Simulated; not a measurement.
# Rb2Al2Zn8, a composed functional: a self-consistent calculation at fixed positions

Program: an electronic-structure code (development build), plane waves with its own PAW datasets. The cell is a known structure type with other elements put in, at an estimated volume. It was generated, and needn't be a real material.

## Input

Lengths are in Å, energies in eV and positions fractional. Keys for the starting density, mixing and convergence are left out.

```yaml
crystal:
  lattice:
    - [5.390822, 0.0, 0.0]
    - [0.0, 5.390822, 0.0]
    - [0.0, 0.0, 6.601409]
  atoms:
    - { symbol: Rb, position: [0.0, 0.5, 0.5] }
    - { symbol: Rb, position: [0.5, 0.0, 0.5] }
    - { symbol: Al, position: [0.0, 0.0, 0.0] }
    - { symbol: Al, position: [0.5, 0.5, 0.0] }
    - { symbol: Zn, position: [0.2801, 0.2199, 0.0] }
    - { symbol: Zn, position: [0.7801, 0.2801, 0.0] }
    - { symbol: Zn, position: [0.7199, 0.7801, 0.0] }
    - { symbol: Zn, position: [0.2199, 0.7199, 0.0] }
    - { symbol: Zn, position: [0.0, 0.0, 0.2771] }
    - { symbol: Zn, position: [0.5, 0.5, 0.7229] }
    - { symbol: Zn, position: [0.0, 0.0, 0.7229] }
    - { symbol: Zn, position: [0.5, 0.5, 0.2771] }
kpoints:
  mp_grid: { grid: [4, 4, 3], shift: [0.5, 0.5, 0.0] }
magnetization:
  spin_polarized: false
scf:
  occupations: { method: fermi_dirac }
  lower_state_search: "off"
hamiltonian:
  pseudopotentials: { kind: paw }
  xc: { exchange: rpbe, correlation: lda }
basis:
  ecutwfc: 420
```

## Result

- Free energy: -34569.4155 eV per cell, -2880.7846 eV per atom (its zero depends on the PAW datasets)
- Energy extrapolated to zero smearing: -34569.3458 eV per cell
- Valence electrons: 120
- k-points at the start of the run: 6
- Spin: not polarised

Electrons near each atom are the smooth valence density's integral over a sphere (radii in Å: Rb 1.40, Al 1.40, Zn 1.40). The spheres may overlap, only waves up to 11 Å⁻¹ are summed, and the values aren't ionic charges.

| Atom | Electrons |
|---|---|
| Rb 1 | 7.62 |
| Rb 2 | 7.62 |
| Al 3 | 5.89 |
| Al 4 | 5.89 |
| Zn 5 | 12.17 |
| Zn 6 | 12.17 |
| Zn 7 | 12.17 |
| Zn 8 | 12.17 |
| Zn 9 | 11.78 |
| Zn 10 | 11.78 |
| Zn 11 | 11.78 |
| Zn 12 | 11.78 |

Long-wave Fourier components of the smooth valence density, as its integral over the cell times exp(-iG·r), in electrons:

| h k l | d, Å | Re | Im |
|---|---|---|---|
| 0 0 1 | 6.601 | 26.2 | 0.00 |
| 1 1 0 | 3.812 | 28.4 | 0.00 |
| 1 -1 0 | 3.812 | 28.4 | 0.00 |
| 1 1 1 | 3.301 | 3.80 | 0.00 |
| 1 1 -1 | 3.301 | 3.80 | 0.00 |
| 1 -1 1 | 3.301 | 3.80 | 0.00 |
| 1 -1 -1 | 3.301 | 3.80 | 0.00 |
| 0 0 2 | 3.301 | 13.1 | 0.00 |
| 0 2 0 | 2.695 | 10.3 | 0.00 |
| 2 0 0 | 2.695 | 10.3 | 0.00 |
| 0 2 1 | 2.495 | -39.0 | 0.00 |
| 0 2 -1 | 2.495 | -39.0 | 0.00 |
| 2 0 1 | 2.495 | -39.0 | 0.00 |
| 2 0 -1 | 2.495 | -39.0 | 0.00 |

This state isn't known to be the ground state.
